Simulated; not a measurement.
# Pb2O7N2F2, PBE: a self-consistent calculation at fixed positions

Program: an electronic-structure code (development build), plane waves with its own PAW datasets. The cell is a slab in vacuum. It was generated, and needn't be a real material.

## Input

Lengths are in Å, energies in eV and positions fractional. Keys for the starting density, mixing and convergence are left out.

```yaml
crystal:
  lattice:
    - [5.141295, 0.0, 0.0]
    - [-0.015534, -7.838037, 0.0]
    - [0.0, 0.0, 13.151324]
  atoms:
    - { symbol: Pb, position: [0.993652, 0.852389, 0.178883] }
    - { symbol: Pb, position: [0.007938, 0.287332, 0.093603] }
    - { symbol: O, position: [0.50153, 0.90139, 0.238917] }
    - { symbol: O, position: [0.498253, 0.325186, 0.157526] }
    - { symbol: O, position: [0.28068, 0.633174, 0.01879] }
    - { symbol: O, position: [0.698339, 0.511045, 0.243063] }
    - { symbol: O, position: [0.714828, 0.632239, 0.022361] }
    - { symbol: O, position: [0.285592, 0.507079, 0.242766] }
    - { symbol: "N", position: [0.50181, 0.851536, 0.326389] }
    - { symbol: "N", position: [0.50042, 0.433842, 0.214262] }
    - { symbol: F, position: [0.748792, 0.029319, 0.058209] }
    - { symbol: F, position: [0.251559, 0.031566, 0.057084] }
    - { symbol: O, position: [0.992556, 0.130256, 0.236543] }
kpoints:
  mp_grid: { grid: [4, 3, 1], shift: [0.5, 0.5, 0.0] }
magnetization:
  spin_polarized: false
scf:
  occupations: { method: fermi_dirac }
  lower_state_search: "off"
hamiltonian:
  pseudopotentials: { kind: paw }
  xc: pbe
basis:
  ecutwfc: 420
```

## Result

- Free energy: -30146.2584 eV per cell, -2318.9430 eV per atom (its zero depends on the PAW datasets)
- Energy extrapolated to zero smearing: -30145.9398 eV per cell
- Valence electrons: 94
- k-points at the start of the run: 6
- Spin: not polarised

Electrons near each atom are the smooth valence density's integral over a sphere (radii in Å: Pb 1.40, O 0.95, N 1.02, F 0.96). The spheres may overlap, only waves up to 11 Å⁻¹ are summed, and the values aren't ionic charges.

| Atom | Electrons |
|---|---|
| Pb 1 | 11.75 |
| Pb 2 | 11.75 |
| O 3 | 5.84 |
| O 4 | 6.25 |
| O 5 | 5.10 |
| O 6 | 5.96 |
| O 7 | 5.10 |
| O 8 | 5.83 |
| N 9 | 5.13 |
| N 10 | 7.14 |
| F 11 | 6.58 |
| F 12 | 6.58 |
| O 13 | 5.42 |

Long-wave Fourier components of the smooth valence density, as its integral over the cell times exp(-iG·r), in electrons:

| h k l | d, Å | Re | Im |
|---|---|---|---|
| 0 0 1 | 13.151 | 45.2 | -63.3 |
| 0 1 0 | 7.838 | 3.26 | 0.22 |
| 0 1 1 | 6.733 | 1.52 | -6.27 |
| 0 1 -1 | 6.733 | 3.31 | -2.47 |
| 0 0 2 | 6.576 | -12.9 | -37.9 |
| 1 0 0 | 5.141 | 2.88 | 0.01 |
| 0 1 2 | 5.038 | -7.11 | -5.41 |
| 0 1 -2 | 5.038 | 14.0 | 2.17 |
| 1 0 1 | 4.788 | 9.18 | -0.80 |
| 1 0 -1 | 4.788 | 8.41 | 0.10 |
| 0 0 3 | 4.384 | -3.50 | 0.41 |
| 1 -1 0 | 4.303 | 11.4 | 8.00 |
| 1 1 0 | 4.295 | 9.69 | -6.44 |
| 1 -1 1 | 4.090 | 8.98 | -7.72 |

This state isn't known to be the ground state.
